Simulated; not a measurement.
# Bi4Fe4O12, PBE +U: a self-consistent calculation at fixed positions

Program: an electronic-structure code (development build), plane waves with its own PAW datasets. The cell matches entry 4501315 of the Crystallography Open Database, at 1.013 times its volume per atom.

## Input

Lengths are in Å, energies in eV and positions fractional. Keys for the starting density, mixing and convergence are left out.

```yaml
crystal:
  lattice:
    - [5.58753005, 3.22595372, 9.26317775]
    - [-2.79376502, 1.61297686, 4.63158887]
    - [0.0, -3.22596376, 4.63158887]
  atoms:
    - { symbol: Bi, position: [0.0003, 0.0006, 0.0006] }
    - { symbol: Bi, position: [0.5003, 0.0006, 0.0006] }
    - { symbol: Bi, position: [0.2503, 0.5006, 0.5006] }
    - { symbol: Bi, position: [0.7503, 0.5006, 0.5006] }
    - { symbol: Fe, position: [0.11035, 0.2207, 0.2207] }
    - { symbol: Fe, position: [0.61035, 0.2207, 0.2207] }
    - { symbol: Fe, position: [0.36035, 0.7207, 0.7207] }
    - { symbol: Fe, position: [0.86035, 0.7207, 0.7207] }
    - { symbol: O, position: [0.20085, 0.5261, 0.936] }
    - { symbol: O, position: [0.70085, 0.5261, 0.936] }
    - { symbol: O, position: [0.468, 0.4017, 0.5261] }
    - { symbol: O, position: [0.968, 0.4017, 0.5261] }
    - { symbol: O, position: [0.26305, 0.936, 0.4017] }
    - { symbol: O, position: [0.76305, 0.936, 0.4017] }
    - { symbol: O, position: [0.218, 0.0261, 0.9017] }
    - { symbol: O, position: [0.718, 0.0261, 0.9017] }
    - { symbol: O, position: [0.01305, 0.9017, 0.436] }
    - { symbol: O, position: [0.51305, 0.9017, 0.436] }
    - { symbol: O, position: [0.45085, 0.436, 0.0261] }
    - { symbol: O, position: [0.95085, 0.436, 0.0261] }
kpoints:
  mp_grid: { grid: [2, 4, 4], shift: [0.0, 0.0, 0.0] }
magnetization:
  spin_polarized: true
scf:
  occupations: { method: fermi_dirac }
hamiltonian:
  pseudopotentials: { kind: paw }
  xc: pbe
  hubbard:
    projectors: all-electron-ortho-atomic
    sites: [{ species: Fe, l: d, u_eff: 6.05 }]
basis:
  ecutwfc: 420
```

## Result

- Free energy: -74302.3656 eV per cell, -3715.1183 eV per atom (its zero depends on the PAW datasets)
- Energy extrapolated to zero smearing: -74302.3656 eV per cell
- Valence electrons: 196
- k-points at the start of the run: 20 (the crystal's symmetry wasn't imposed)
- Spin: collinear
- Total spin moment of the cell: about 0.0 μB

Electrons near each atom are the smooth valence density's integral over a sphere (radii in Å: Bi 1.40, Fe 1.40, O 0.95). The spheres may overlap, only waves up to 11 Å⁻¹ are summed, and the values aren't ionic charges. The spin moments are the program's own, from other spheres that don't overlap.

| Atom | Electrons | Spin moment, μB |
|---|---|---|
| Bi 1 | 12.64 | 0.00 |
| Bi 2 | 12.64 | 0.00 |
| Bi 3 | 12.64 | 0.00 |
| Bi 4 | 12.64 | 0.00 |
| Fe 5 | 15.75 | 3.89 |
| Fe 6 | 15.75 | 3.89 |
| Fe 7 | 15.75 | -3.89 |
| Fe 8 | 15.75 | -3.89 |
| O 9 | 5.69 | 0.03 |
| O 10 | 5.69 | 0.03 |
| O 11 | 5.69 | 0.03 |
| O 12 | 5.69 | 0.03 |
| O 13 | 5.69 | 0.03 |
| O 14 | 5.69 | 0.03 |
| O 15 | 5.69 | -0.03 |
| O 16 | 5.69 | -0.03 |
| O 17 | 5.69 | -0.03 |
| O 18 | 5.69 | -0.03 |
| O 19 | 5.69 | -0.03 |
| O 20 | 5.69 | -0.03 |

Long-wave Fourier components of the smooth valence density, as its integral over the cell times exp(-iG·r), in electrons:

| h k l | d, Å | Re | Im |
|---|---|---|---|
| 2 0 1 | 3.971 | -19.8 | -31.8 |
| 0 1 1 | 3.971 | -19.8 | -31.8 |
| 2 1 0 | 3.971 | -19.8 | -31.8 |
| 2 1 2 | 2.822 | 51.5 | 16.9 |
| 4 1 1 | 2.822 | 51.5 | 16.9 |
| 2 2 1 | 2.822 | 51.5 | 16.9 |
| 2 -1 0 | 2.794 | 52.6 | 0.00 |
| 2 0 -1 | 2.794 | 52.6 | 0.00 |
| 0 1 -1 | 2.794 | 52.6 | 0.00 |
| 2 0 2 | 2.392 | 16.6 | -14.3 |
| 0 1 2 | 2.392 | -16.6 | 14.3 |
| 4 0 1 | 2.392 | -16.6 | 14.3 |
| 0 2 1 | 2.392 | 16.6 | -14.3 |
| 4 1 0 | 2.392 | 16.6 | -14.3 |

This state isn't known to be the ground state.
